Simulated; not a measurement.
# H4Tm2, r2SCAN: a self-consistent calculation at fixed positions

Program: an electronic-structure code (development build), plane waves with its own PAW datasets. The cell is a known structure type with other elements put in, at an estimated volume. It was generated, and needn't be a real material.

## Input

Lengths are in Å, energies in eV and positions fractional. Keys for the starting density, mixing and convergence are left out.

```yaml
crystal:
  lattice:
    - [2.68769034, 2.68769034, 5.37538067]
    - [-2.68769034, 2.68769034, 0.0]
    - [2.68769034, 2.68769034, 0.0]
  atoms:
    - { symbol: H, position: [0.25, 0.0, 0.25] }
    - { symbol: H, position: [0.75, 0.5, 0.25] }
    - { symbol: H, position: [0.25, 0.5, 0.75] }
    - { symbol: H, position: [0.75, 0.0, 0.75] }
    - { symbol: Tm, position: [0.0, 0.0, 0.0], spin: 2.0 }
    - { symbol: Tm, position: [0.5, 0.5, 0.0], spin: -2.0 }
kpoints:
  mp_grid: { grid: [4, 5, 6], shift: [0.0, 0.5, 0.0] }
magnetization:
  spin_polarized: true
scf:
  occupations: { method: fermi_dirac }
hamiltonian:
  pseudopotentials: { kind: paw }
  xc: r2scan
total_charge: 1
basis:
  ecutwfc: 500
```

## Result

- Free energy: -25923.9826 eV per cell, -4320.6638 eV per atom (its zero depends on the PAW datasets)
- Energy extrapolated to zero smearing: -25923.9055 eV per cell
- Valence electrons: 49
- k-points at the start of the run: 62 (the crystal's symmetry wasn't imposed)
- Spin: collinear
- Total spin moment of the cell: about 0.0 μB

Electrons near each atom are the smooth valence density's integral over a sphere (radii in Å: H 0.66, Tm 1.40). The spheres may overlap, only waves up to 11 Å⁻¹ are summed, and the values aren't ionic charges. The spin moments are the program's own, from other spheres that don't overlap.

| Atom | Electrons | Spin moment, μB |
|---|---|---|
| H 1 | 0.67 | 0.00 |
| H 2 | 0.67 | 0.00 |
| H 3 | 0.67 | 0.00 |
| H 4 | 0.67 | 0.00 |
| Tm 5 | 20.59 | 1.63 |
| Tm 6 | 20.59 | -1.63 |

Long-wave Fourier components of the smooth valence density, as its integral over the cell times exp(-iG·r), in electrons:

| h k l | d, Å | Re | Im |
|---|---|---|---|
| 0 0 1 | 3.103 | 32.0 | 0.00 |
| 2 0 1 | 3.103 | 32.0 | 0.00 |
| 1 1 0 | 3.103 | 32.0 | 0.00 |
| 1 -1 0 | 3.103 | 32.0 | 0.00 |
| 1 1 1 | 2.688 | 26.4 | 0.00 |
| 1 -1 1 | 2.688 | 26.4 | 0.00 |
| 2 0 0 | 2.688 | 26.4 | 0.00 |
| 2 0 2 | 1.901 | 23.9 | 0.00 |
| 0 2 0 | 1.901 | 23.8 | 0.00 |
| 1 1 -1 | 1.901 | 23.9 | 0.00 |
| 1 -1 -1 | 1.901 | 23.9 | 0.00 |
| 3 1 1 | 1.901 | 23.9 | 0.00 |
| 3 -1 1 | 1.901 | 23.9 | 0.00 |
| 0 2 -1 | 1.621 | 18.2 | 0.00 |

This state isn't known to be the ground state. An open f shell has many self-consistent states, and a run often ends in a higher one.
